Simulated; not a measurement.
# CoO2H, PBE: a self-consistent calculation at fixed positions

Program: an electronic-structure code (development build), plane waves with its own PAW datasets. The cell is strained, with displaced atoms. It was generated, and needn't be a real material.

## Input

Lengths are in Å, energies in eV and positions fractional. Keys for the starting density, mixing and convergence are left out.

```yaml
crystal:
  lattice:
    - [2.848751, 0.005881, -1.0e-05]
    - [-1.419282, 2.471603, 0.001243]
    - [-1.422693, 0.824102, 4.367412]
  atoms:
    - { symbol: Co, position: [0.970865, 0.988418, 0.989428] }
    - { symbol: O, position: [0.412555, 0.595625, 0.224783] }
    - { symbol: O, position: [0.58769, 0.389874, 0.788017] }
    - { symbol: H, position: [0.518439, 0.501402, 0.496052] }
kpoints:
  mp_grid: { grid: [7, 7, 4], shift: [0.0, 0.0, 0.0] }
magnetization:
  spin_polarized: false
scf:
  occupations: { method: gaussian, width: 0.0649 }
  lower_state_search: "off"
hamiltonian:
  pseudopotentials: { kind: paw }
  xc: pbe
basis:
  ecutwfc: 420
```

## Result

- Free energy: -6275.9751 eV per cell, -1568.9938 eV per atom (its zero depends on the PAW datasets)
- Energy extrapolated to zero smearing: -6275.9751 eV per cell
- Valence electrons: 30
- k-points at the start of the run: 99
- Spin: not polarised

Electrons near each atom are the smooth valence density's integral over a sphere (radii in Å: Co 1.39, O 0.95, H 0.66). The spheres may overlap, only waves up to 11 Å⁻¹ are summed, and the values aren't ionic charges.

| Atom | Electrons |
|---|---|
| Co 1 | 18.02 |
| O 2 | 5.78 |
| O 3 | 5.80 |
| H 4 | 0.79 |

Long-wave Fourier components of the smooth valence density, as the integral over the cell of the density times exp(-iG·r), in electrons:

| h k l | d, Å | Re | Im |
|---|---|---|---|
| 0 0 1 | 4.367 | 15.7 | 0.84 |
| 0 1 0 | 2.431 | 4.63 | 0.53 |
| 1 0 0 | 2.431 | 4.06 | 2.08 |
| 1 -1 -1 | 2.422 | 4.33 | 0.57 |
| 0 1 1 | 2.316 | 14.1 | 1.51 |
| 1 0 -1 | 2.313 | 13.5 | 1.29 |
| 1 -1 0 | 2.306 | 13.6 | 1.02 |
| 0 0 2 | 2.183 | 4.30 | 1.88 |
| 1 0 1 | 1.974 | 5.47 | 2.49 |
| 0 1 -1 | 1.973 | 5.38 | -0.33 |
| 1 -1 -2 | 1.970 | 5.66 | -0.40 |
| 0 1 2 | 1.800 | 13.2 | 1.59 |
| 1 0 -2 | 1.798 | 13.4 | 0.88 |
| 1 -1 1 | 1.795 | 13.2 | 1.11 |

This state isn't known to be the ground state. Spin polarisation was switched off, and a magnetic state may lie much lower.
